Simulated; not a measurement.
# Mo2Cl6, r2SCAN: a self-consistent calculation at fixed positions

Program: an electronic-structure code (development build), plane waves with its own PAW datasets. The cell is strained, with displaced atoms. It was generated, and needn't be a real material.

## Input

Lengths are in Å, energies in eV and positions fractional. Keys for the starting density, mixing and convergence are left out.

```yaml
crystal:
  lattice:
    - [3.034339, 4.87205, 0.052736]
    - [2.9845, -4.840894, 0.039095]
    - [3.991181, 0.012745, -5.964487]
  atoms:
    - { symbol: Mo, position: [0.146245, 0.840763, 0.998679] }
    - { symbol: Mo, position: [0.883386, 0.13913, 0.989075] }
    - { symbol: Cl, position: [0.657475, 0.315181, 0.797366] }
    - { symbol: Cl, position: [0.676483, 0.326113, 0.221657] }
    - { symbol: Cl, position: [0.31976, 0.694167, 0.200465] }
    - { symbol: Cl, position: [0.309662, 0.640148, 0.779269] }
    - { symbol: Cl, position: [0.997318, 0.959233, 0.730006] }
    - { symbol: Cl, position: [0.956818, 0.003552, 0.274464] }
kpoints:
  mp_grid: { grid: [4, 4, 3], shift: [0.0, 0.5, 0.5] }
magnetization:
  spin_polarized: false
scf:
  occupations: { method: fermi_dirac }
  lower_state_search: "off"
hamiltonian:
  pseudopotentials: { kind: paw }
  xc: r2scan
basis:
  ecutwfc: 500
```

## Result

- Free energy: -16443.4557 eV per cell, -2055.4320 eV per atom (its zero depends on the PAW datasets)
- Energy extrapolated to zero smearing: -16443.3690 eV per cell
- Valence electrons: 70
- k-points at the start of the run: 24
- Spin: not polarised

Electrons near each atom are the smooth valence density's integral over a sphere (radii in Å: Mo 1.40, Cl 1.28). The spheres may overlap, only waves up to 11 Å⁻¹ are summed, and the values aren't ionic charges.

| Atom | Electrons |
|---|---|
| Mo 1 | 12.80 |
| Mo 2 | 12.74 |
| Cl 3 | 6.29 |
| Cl 4 | 6.27 |
| Cl 5 | 6.42 |
| Cl 6 | 6.33 |
| Cl 7 | 6.30 |
| Cl 8 | 6.35 |

Long-wave Fourier components of the smooth valence density, as the integral over the cell of the density times exp(-iG·r), in electrons:

| h k l | d, Å | Re | Im |
|---|---|---|---|
| 0 0 1 | 6.025 | 27.4 | 0.93 |
| 1 0 1 | 4.921 | 12.4 | -1.26 |
| 0 1 1 | 4.883 | 8.79 | -0.12 |
| 1 -1 0 | 4.856 | -6.13 | 0.51 |
| 1 0 0 | 4.501 | 14.8 | -0.38 |
| 0 1 0 | 4.464 | 12.8 | 1.38 |
| 1 -1 -1 | 3.786 | -8.05 | -0.81 |
| 1 -1 1 | 3.776 | -6.12 | 1.57 |
| 1 0 2 | 3.365 | 7.68 | -0.98 |
| 0 1 2 | 3.356 | 11.8 | 0.96 |
| 0 0 2 | 3.012 | -3.56 | 1.31 |
| 1 0 -1 | 2.981 | 6.86 | -1.72 |
| 1 1 1 | 2.977 | 15.5 | -0.04 |
| 0 1 -1 | 2.968 | 6.71 | 1.02 |

This state isn't known to be the ground state.
